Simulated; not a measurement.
# F6Cs2Cr, r2SCAN: a self-consistent calculation at fixed positions

Program: an electronic-structure code (development build), plane waves with its own PAW datasets. The cell is a known structure type with other elements put in, at an estimated volume. It was generated, and needn't be a real material.

## Input

Lengths are in Å, energies in eV and positions fractional. Keys for the starting density, mixing and convergence are left out.

```yaml
crystal:
  lattice:
    - [-3.12050649, 3.12050649, 4.41006002]
    - [3.12050649, -3.12050649, 4.41006002]
    - [3.12050649, 3.12050649, -4.41006002]
  atoms:
    - { symbol: F, position: [0.199, 0.199, 0.0] }
    - { symbol: F, position: [0.801, 0.801, 0.0] }
    - { symbol: F, position: [0.197, 0.197, 0.394] }
    - { symbol: F, position: [0.197, 0.803, 0.0] }
    - { symbol: F, position: [0.803, 0.803, 0.606] }
    - { symbol: F, position: [0.803, 0.197, 0.0] }
    - { symbol: Cs, position: [0.75, 0.25, 0.5] }
    - { symbol: Cs, position: [0.25, 0.75, 0.5] }
    - { symbol: Cr, position: [0.0, 0.0, 0.0] }
kpoints:
  mp_grid: { grid: [4, 4, 4], shift: [0.0, 0.0, 0.0] }
magnetization:
  spin_polarized: false
scf:
  occupations: { method: fermi_dirac }
  lower_state_search: "off"
hamiltonian:
  pseudopotentials: { kind: paw }
  xc: r2scan
basis:
  ecutwfc: 500
```

## Result

- Free energy: -19621.0691 eV per cell, -2180.1188 eV per atom (its zero depends on the PAW datasets)
- Energy extrapolated to zero smearing: -19620.8806 eV per cell
- Valence electrons: 74
- k-points at the start of the run: 13
- Spin: not polarised

Electrons near each atom are the smooth valence density's integral over a sphere (radii in Å: F 0.96, Cs 1.40, Cr 1.40). The spheres may overlap, only waves up to 11 Å⁻¹ are summed, and the values aren't ionic charges.

| Atom | Electrons |
|---|---|
| F 1 | 6.79 |
| F 2 | 6.79 |
| F 3 | 6.79 |
| F 4 | 6.79 |
| F 5 | 6.79 |
| F 6 | 6.79 |
| Cs 7 | 6.69 |
| Cs 8 | 6.69 |
| Cr 9 | 16.81 |

Long-wave Fourier components of the smooth valence density, as its integral over the cell times exp(-iG·r), in electrons:

| h k l | d, Å | Re | Im |
|---|---|---|---|
| 0 1 0 | 5.095 | 24.2 | 0.00 |
| 0 1 -1 | 5.095 | 24.2 | 0.00 |
| 1 0 0 | 5.095 | 24.2 | 0.00 |
| 1 0 -1 | 5.095 | 24.2 | 0.00 |
| 0 0 1 | 4.413 | 16.1 | 0.00 |
| 1 -1 0 | 4.413 | 16.1 | 0.00 |
| 1 1 -1 | 4.410 | 15.8 | 0.00 |
| 1 -1 1 | 3.120 | 9.38 | 0.00 |
| 1 -1 -1 | 3.120 | 9.38 | 0.00 |
| 0 2 -1 | 3.119 | 9.19 | 0.00 |
| 1 1 0 | 3.119 | 9.19 | 0.00 |
| 1 1 -2 | 3.119 | 9.19 | 0.00 |
| 2 0 -1 | 3.119 | 9.19 | 0.00 |
| 0 1 1 | 2.661 | 6.37 | 0.00 |

This state isn't known to be the ground state.
